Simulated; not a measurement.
# Cs4Si2As4, a composed functional: a self-consistent calculation at fixed positions

Program: an electronic-structure code (development build), plane waves with its own PAW datasets. The cell is strained, with displaced atoms. It was generated, and needn't be a real material.

## Input

Lengths are in Å, energies in eV and positions fractional. Keys for the starting density, mixing and convergence are left out.

```yaml
crystal:
  lattice:
    - [0.005812, 0.181644, 6.326994]
    - [7.493988, -3.570818, 3.062921]
    - [7.652134, 3.883205, -3.049864]
  atoms:
    - { symbol: Cs, position: [0.306405, 0.053816, 0.659562] }
    - { symbol: Cs, position: [0.646488, 0.996179, 0.30243] }
    - { symbol: Cs, position: [0.125645, 0.70331, 0.017695] }
    - { symbol: Cs, position: [0.799996, 0.342555, 0.973566] }
    - { symbol: Si, position: [0.238692, 0.503113, 0.499603] }
    - { symbol: Si, position: [0.77574, 0.519742, 0.491259] }
    - { symbol: As, position: [0.416875, 0.727079, 0.456244] }
    - { symbol: As, position: [0.596473, 0.30639, 0.566348] }
    - { symbol: As, position: [0.181597, 0.401683, 0.775766] }
    - { symbol: As, position: [0.88636, 0.561343, 0.231197] }
kpoints:
  mp_grid: { grid: [2, 2, 2], shift: [0, 0, 0] }
magnetization:
  spin_polarized: false
scf:
  occupations: { method: fermi_dirac }
hamiltonian:
  pseudopotentials: { kind: paw }
  xc: { preset: r2scan0, exx: 0.391 }
basis:
  ecutwfc: 500
```

## Result

The hybrid ran on the mesh above. Its free energy and density were then corrected to a 4×3×3 mesh, by adding the change that an r2SCAN run showed between the two meshes.

- Free energy: -43479.2115 eV per cell, -4347.9212 eV per atom (its zero depends on the PAW datasets)
- Valence electrons: 104
- k-points at the start of the run: 8
- Spin: not polarised

Electrons near each atom are the smooth valence density's integral over a sphere (radii in Å: Cs 1.40, Si 1.40, As 1.40). The spheres may overlap, only waves up to 11 Å⁻¹ are summed, and the values aren't ionic charges.

| Atom | Electrons |
|---|---|
| Cs 1 | 6.70 |
| Cs 2 | 6.69 |
| Cs 3 | 6.71 |
| Cs 4 | 6.69 |
| Si 5 | 3.76 |
| Si 6 | 3.44 |
| As 7 | 14.25 |
| As 8 | 14.47 |
| As 9 | 14.11 |
| As 10 | 14.12 |

Long-wave Fourier components of the smooth valence density, as its integral over the cell times exp(-iG·r), in electrons:

| h k l | d, Å | Re | Im |
|---|---|---|---|
| 0 1 1 | 7.568 | 23.9 | -1.44 |
| 0 0 1 | 6.925 | -20.6 | 1.28 |
| 0 1 0 | 6.695 | -29.2 | -2.97 |
| 1 0 -1 | 5.832 | 7.42 | 5.92 |
| 1 1 0 | 5.832 | -6.97 | 0.31 |
| 1 0 0 | 5.006 | -5.83 | -1.83 |
| 1 1 -1 | 4.735 | -3.23 | 1.09 |
| 0 1 2 | 4.291 | -8.31 | 6.09 |
| 1 1 1 | 4.229 | -18.3 | 8.14 |
| 0 2 1 | 4.128 | -13.7 | -5.82 |
| 1 -1 -1 | 4.123 | 6.24 | -11.5 |
| 1 0 -2 | 4.062 | -25.9 | 1.20 |
| 1 2 0 | 3.967 | 19.6 | -1.06 |
| 1 -1 -2 | 3.943 | 17.8 | -3.05 |

This state isn't known to be the ground state.
